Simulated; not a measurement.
# Se4HgIn2Ge2Cd2P4, PBE: a self-consistent calculation at fixed positions

Program: an electronic-structure code (development build), plane waves with its own PAW datasets. The cell is a stack of two films. It was generated, and needn't be a real material.

## Input

Lengths are in Å, energies in eV and positions fractional. Keys for the starting density, mixing and convergence are left out.

```yaml
crystal:
  lattice:
    - [5.5248, -0.128148, 0.141796]
    - [2.621287, 6.198175, -0.364026]
    - [0.269191, -0.749818, 10.829071]
  atoms:
    - { symbol: Se, position: [0.986097, 0.612556, 0.048986] }
    - { symbol: Se, position: [0.574909, 0.227485, 0.179171] }
    - { symbol: Se, position: [0.295679, 0.790177, 0.322637] }
    - { symbol: Se, position: [0.076157, 0.425714, 0.422157] }
    - { symbol: Hg, position: [0.393929, 0.09659, 0.390467] }
    - { symbol: In, position: [0.669112, 0.527859, 0.222259] }
    - { symbol: In, position: [0.984982, 0.97442, 0.131868] }
    - { symbol: Ge, position: [0.381923, 0.842642, 0.680355] }
    - { symbol: Ge, position: [0.696119, 0.27546, 0.547322] }
    - { symbol: Cd, position: [0.752443, 0.074866, 0.875133] }
    - { symbol: Cd, position: [0.03116, 0.483947, 0.774874] }
    - { symbol: P, position: [0.246733, 0.544641, 0.608677] }
    - { symbol: P, position: [0.992782, 0.156485, 0.709572] }
    - { symbol: P, position: [0.632111, 0.770088, 0.831173] }
    - { symbol: P, position: [0.364519, 0.370156, 0.96162] }
kpoints:
  mp_grid: { grid: [4, 3, 2], shift: [0.0, 0.0, 0.0] }
magnetization:
  spin_polarized: false
scf:
  occupations: { method: fermi_dirac }
  lower_state_search: "off"
hamiltonian:
  pseudopotentials: { kind: paw }
  xc: pbe
total_charge: 1
basis:
  ecutwfc: 420
```

## Result

- Free energy: -75007.6883 eV per cell, -5000.5126 eV per atom (its zero depends on the PAW datasets)
- Energy extrapolated to zero smearing: -75007.5718 eV per cell
- Valence electrons: 197
- k-points at the start of the run: 14
- Spin: not polarised

Electrons near each atom are the smooth valence density's integral over a sphere (radii in Å: Se 1.40, Hg 1.40, In 1.40, Ge 1.40, Cd 1.40, P 1.39). The spheres may overlap, only waves up to 11 Å⁻¹ are summed, and the values aren't ionic charges.

| Atom | Electrons |
|---|---|
| Se 1 | 15.13 |
| Se 2 | 15.37 |
| Se 3 | 15.24 |
| Se 4 | 15.15 |
| Hg 5 | 18.85 |
| In 6 | 11.74 |
| In 7 | 11.61 |
| Ge 8 | 12.98 |
| Ge 9 | 12.64 |
| Cd 10 | 18.95 |
| Cd 11 | 19.17 |
| P 12 | 4.59 |
| P 13 | 4.66 |
| P 14 | 4.69 |
| P 15 | 4.48 |

Long-wave Fourier components of the smooth valence density, as its integral over the cell times exp(-iG·r), in electrons:

| h k l | d, Å | Re | Im |
|---|---|---|---|
| 0 0 1 | 10.742 | -3.38 | -11.7 |
| 0 1 0 | 6.213 | -4.38 | -16.7 |
| 0 1 -1 | 5.728 | 4.28 | 15.2 |
| 0 0 2 | 5.371 | -21.1 | 12.4 |
| 1 0 0 | 5.119 | 4.98 | 1.17 |
| 0 1 1 | 5.086 | -0.32 | 8.34 |
| 1 1 0 | 4.967 | -7.44 | 14.8 |
| 1 0 1 | 4.810 | 10.5 | 48.7 |
| 1 1 -1 | 4.532 | 7.11 | 40.6 |
| 1 1 1 | 4.486 | 5.17 | 19.5 |
| 1 0 -1 | 4.454 | 29.9 | 11.5 |
| 0 1 -2 | 4.369 | -8.78 | -25.2 |
| 1 0 2 | 3.903 | 25.3 | 2.90 |
| 0 1 2 | 3.814 | 5.99 | -3.60 |

This state isn't known to be the ground state.
